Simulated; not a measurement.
# YP, a composed functional: a self-consistent calculation at fixed positions

Program: an electronic-structure code (development build), plane waves with its own PAW datasets. The cell is disordered. It was generated, and needn't be a real material.

## Input

Lengths are in Å, energies in eV and positions fractional. Keys for the starting density, mixing and convergence are left out.

```yaml
crystal:
  lattice:
    - [3.541816, 0.377977, -0.117567]
    - [0.021103, 4.271081, 0.010805]
    - [-0.314104, -0.760099, 3.413868]
  atoms:
    - { symbol: "Y", position: [0.544731, 0.671526, 0.882406] }
    - { symbol: P, position: [0.09295, 0.246488, 0.270799] }
kpoints:
  mp_grid: { grid: [5, 4, 5], shift: [0.5, 0.0, 0.0] }
magnetization:
  spin_polarized: false
scf:
  occupations: { method: fermi_dirac }
  lower_state_search: "off"
hamiltonian:
  pseudopotentials: { kind: paw }
  xc: { exchange: { slater: 0.13, rpbe: 0.87 }, correlation: pbe }
basis:
  ecutwfc: 420
```

## Result

- Free energy: -4589.9321 eV per cell, -2294.9661 eV per atom (its zero depends on the PAW datasets)
- Energy extrapolated to zero smearing: -4589.9204 eV per cell
- Valence electrons: 16
- k-points at the start of the run: 51
- Spin: not polarised

Electrons near each atom are the smooth valence density's integral over a sphere (radii in Å: Y 1.40, P 1.39). The spheres may overlap, only waves up to 11 Å⁻¹ are summed, and the values aren't ionic charges.

| Atom | Electrons |
|---|---|
| Y 1 | 8.78 |
| P 2 | 4.33 |

Long-wave Fourier components of the smooth valence density, as its integral over the cell times exp(-iG·r), in electrons:

| h k l | d, Å | Re | Im |
|---|---|---|---|
| 0 1 0 | 4.157 | -3.33 | 3.12 |
| 1 0 0 | 3.515 | -3.85 | 0.33 |
| 0 0 1 | 3.404 | 4.12 | 1.67 |
| 0 1 -1 | 2.940 | 2.93 | 5.21 |
| 1 1 0 | 2.801 | 0.25 | -5.94 |
| 1 0 -1 | 2.612 | -1.75 | 4.82 |
| 1 -1 0 | 2.581 | 3.66 | 4.00 |
| 1 1 -1 | 2.465 | -1.17 | -3.93 |
| 0 1 1 | 2.406 | -4.51 | 1.41 |
| 1 0 1 | 2.307 | -3.76 | -2.12 |
| 1 -1 1 | 2.091 | 0.32 | 2.94 |
| 0 2 0 | 2.079 | -1.98 | -2.58 |
| 1 -1 -1 | 2.023 | 2.75 | 0.31 |
| 0 2 -1 | 1.958 | -2.68 | -0.82 |

This state isn't known to be the ground state.
